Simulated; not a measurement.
# Sn2AlInSr3, PBE: a self-consistent calculation at fixed positions

Program: an electronic-structure code (development build), plane waves with its own PAW datasets. The cell is a crystal's, with a point defect. It was generated, and needn't be a real material.

## Input

Lengths are in Å, energies in eV and positions fractional. Keys for the starting density, mixing and convergence are left out.

```yaml
crystal:
  lattice:
    - [-0.000674, -0.063076, 4.959994]
    - [4.615054, -0.018541, -0.000609]
    - [2.266764, 10.253552, -2.606574]
  atoms:
    - { symbol: Sn, position: [0.355715, 0.647353, 0.710597] }
    - { symbol: Sn, position: [0.609081, 0.362865, 0.301118] }
    - { symbol: Al, position: [0.420843, 0.047923, 0.860307] }
    - { symbol: In, position: [0.557723, 0.92981, 0.136014] }
    - { symbol: Sr, position: [0.015445, 0.540002, 0.996642] }
    - { symbol: Sr, position: [0.206, 0.820658, 0.372174] }
    - { symbol: Sr, position: [0.832607, 0.201109, 0.642788] }
kpoints:
  mp_grid: { grid: [4, 4, 2], shift: [0.0, 0.0, 0.5] }
magnetization:
  spin_polarized: false
scf:
  occupations: { method: fermi_dirac }
  lower_state_search: "off"
hamiltonian:
  pseudopotentials: { kind: paw }
  xc: pbe
basis:
  ecutwfc: 420
```

## Result

- Free energy: -28819.8018 eV per cell, -4117.1145 eV per atom (its zero depends on the PAW datasets)
- Energy extrapolated to zero smearing: -28819.7576 eV per cell
- Valence electrons: 74
- k-points at the start of the run: 16
- Spin: not polarised

Electrons near each atom are the smooth valence density's integral over a sphere (radii in Å: Sn 1.40, Al 1.40, In 1.40, Sr 1.40). The spheres may overlap, only waves up to 11 Å⁻¹ are summed, and the values aren't ionic charges.

| Atom | Electrons |
|---|---|
| Sn 1 | 12.34 |
| Sn 2 | 12.33 |
| Al 3 | 1.97 |
| In 4 | 11.53 |
| Sr 5 | 7.98 |
| Sr 6 | 8.03 |
| Sr 7 | 8.03 |

Long-wave Fourier components of the smooth valence density, as its integral over the cell times exp(-iG·r), in electrons:

| h k l | d, Å | Re | Im |
|---|---|---|---|
| 0 0 1 | 10.229 | -0.57 | -6.22 |
| 0 0 2 | 5.114 | -15.7 | -6.81 |
| 1 0 -1 | 4.847 | -8.30 | -7.17 |
| 1 0 0 | 4.792 | -14.1 | -0.20 |
| 0 1 0 | 4.510 | -4.60 | 5.57 |
| 0 1 1 | 4.494 | -2.32 | -1.52 |
| 1 0 -2 | 4.059 | 11.3 | -4.91 |
| 1 0 1 | 3.964 | 8.94 | 10.4 |
| 0 1 -1 | 3.836 | 4.56 | 9.66 |
| 0 1 2 | 3.808 | 4.58 | -6.50 |
| 0 0 3 | 3.409 | 20.0 | -6.62 |
| 1 -1 -1 | 3.379 | 13.7 | 2.06 |
| 1 1 0 | 3.378 | 14.2 | 0.41 |
| 1 1 -1 | 3.229 | -23.1 | -4.09 |

This state isn't known to be the ground state.
